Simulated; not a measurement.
# KBrO3, a composed functional: a self-consistent calculation at fixed positions

Program: an electronic-structure code (development build), plane waves with its own PAW datasets. The cell is strained, with displaced atoms. It was generated, and needn't be a real material.

## Input

Lengths are in Å, energies in eV and positions fractional. Keys for the starting density, mixing and convergence are left out.

```yaml
crystal:
  lattice:
    - [3.098905, 1.720013, 2.736945]
    - [-3.026607, 1.76197, 2.630329]
    - [0.072485, -3.615848, 2.769]
  atoms:
    - { symbol: K, position: [0.966861, 0.004299, 0.989327] }
    - { symbol: Br, position: [0.460377, 0.520088, 0.503346] }
    - { symbol: O, position: [0.566044, 0.090499, 0.540544] }
    - { symbol: O, position: [0.531883, 0.560073, 0.137031] }
    - { symbol: O, position: [0.101195, 0.557059, 0.519472] }
kpoints:
  mp_grid: { grid: [4, 4, 4], shift: [0.0, 0.0, 0.0] }
magnetization:
  spin_polarized: false
scf:
  occupations: { method: gaussian, width: 0.0416 }
  lower_state_search: "off"
hamiltonian:
  pseudopotentials: { kind: paw }
  xc: { exchange: slater, correlation: lda }
basis:
  ecutwfc: 420
```

## Result

- Free energy: -5850.6825 eV per cell, -1170.1365 eV per atom (its zero depends on the PAW datasets)
- Energy extrapolated to zero smearing: -5850.6825 eV per cell
- Valence electrons: 34
- k-points at the start of the run: 36
- Spin: not polarised

Electrons near each atom are the smooth valence density's integral over a sphere (radii in Å: K 1.40, Br 1.40, O 0.95). The spheres may overlap, only waves up to 11 Å⁻¹ are summed, and the values aren't ionic charges.

| Atom | Electrons |
|---|---|
| K 1 | 7.80 |
| Br 2 | 7.71 |
| O 3 | 5.48 |
| O 4 | 5.67 |
| O 5 | 5.74 |

Long-wave Fourier components of the smooth valence density, as the integral over the cell of the density times exp(-iG·r), in electrons:

| h k l | d, Å | Re | Im |
|---|---|---|---|
| 0 0 1 | 4.539 | -4.59 | -1.50 |
| 1 0 0 | 4.461 | -3.44 | 0.45 |
| 0 1 0 | 4.374 | -2.84 | 1.27 |
| 1 0 1 | 3.310 | 6.09 | 6.56 |
| 0 1 1 | 3.200 | 7.47 | 5.45 |
| 1 1 0 | 3.189 | 6.76 | 6.47 |
| 0 1 -1 | 3.101 | 3.80 | -2.51 |
| 1 0 -1 | 3.067 | 4.50 | 0.16 |
| 1 -1 0 | 3.061 | 2.94 | 3.46 |
| 1 1 1 | 2.710 | 6.07 | -10.7 |
| 1 -1 1 | 2.574 | 13.0 | -3.76 |
| 1 1 -1 | 2.519 | 11.5 | -4.19 |
| 1 -1 -1 | 2.503 | 11.8 | 4.25 |
| 0 0 2 | 2.269 | 10.6 | -5.72 |

This state isn't known to be the ground state.
